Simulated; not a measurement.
# Pd3CeB, PBE: a self-consistent calculation at fixed positions

Program: an electronic-structure code (development build), plane waves with its own PAW datasets. The cell is a known structure type with other elements put in, at an estimated volume. It was generated, and needn't be a real material.

## Input

Lengths are in Å, energies in eV and positions fractional. Keys for the starting density, mixing and convergence are left out.

```yaml
crystal:
  lattice:
    - [4.16120698, 0.0, 0.0]
    - [0.0, 4.16120698, 0.0]
    - [0.0, 0.0, 4.16120698]
  atoms:
    - { symbol: Pd, position: [0.0, 0.5, 0.5], spin: 1.0 }
    - { symbol: Pd, position: [0.5, 0.0, 0.5], spin: -1.0 }
    - { symbol: Pd, position: [0.5, 0.5, 0.0], spin: 1.0 }
    - { symbol: Ce, position: [0.0, 0.0, 0.0], spin: -1.0 }
    - { symbol: B, position: [0.5, 0.5, 0.5] }
kpoints:
  mp_grid: { grid: [4, 4, 4], shift: [0.0, 0.0, 0.0] }
magnetization:
  spin_polarized: true
scf:
  occupations: { method: fermi_dirac }
hamiltonian:
  pseudopotentials: { kind: paw }
  xc: pbe
basis:
  ecutwfc: 420
```

## Result

- Free energy: -27651.7308 eV per cell, -5530.3462 eV per atom (its zero depends on the PAW datasets)
- Energy extrapolated to zero smearing: -27651.6191 eV per cell
- Valence electrons: 69
- k-points at the start of the run: 18
- Spin: collinear
- Total spin moment of the cell: about -0.5 μB

Electrons near each atom are the smooth valence density's integral over a sphere (radii in Å: Pd 1.40, Ce 1.40, B 1.15). The spheres may overlap, only waves up to 11 Å⁻¹ are summed, and the values aren't ionic charges. The spin moments are the program's own, from other spheres that don't overlap.

| Atom | Electrons | Spin moment, μB |
|---|---|---|
| Pd 1 | 17.71 | 0.02 |
| Pd 2 | 17.71 | 0.02 |
| Pd 3 | 17.71 | 0.02 |
| Ce 4 | 9.51 | -0.58 |
| B 5 | 3.42 | 0.01 |

Long-wave Fourier components of the smooth valence density, as its integral over the cell times exp(-iG·r), in electrons:

| h k l | d, Å | Re | Im |
|---|---|---|---|
| 0 0 1 | 4.161 | -9.14 | 0.00 |
| 0 1 0 | 4.161 | -9.14 | 0.00 |
| 1 0 0 | 4.161 | -9.14 | 0.00 |
| 0 1 1 | 2.942 | -5.74 | 0.00 |
| 0 1 -1 | 2.942 | -5.74 | 0.00 |
| 1 0 1 | 2.942 | -5.74 | 0.00 |
| 1 0 -1 | 2.942 | -5.74 | 0.00 |
| 1 1 0 | 2.942 | -5.74 | 0.00 |
| 1 -1 0 | 2.942 | -5.74 | 0.00 |
| 1 1 1 | 2.402 | 30.1 | 0.00 |
| 1 1 -1 | 2.402 | 30.1 | 0.00 |
| 1 -1 1 | 2.402 | 30.1 | 0.00 |
| 1 -1 -1 | 2.402 | 30.1 | 0.00 |
| 0 0 2 | 2.081 | 25.8 | 0.00 |

This state isn't known to be the ground state. An open f shell has many self-consistent states, and a run often ends in a higher one.
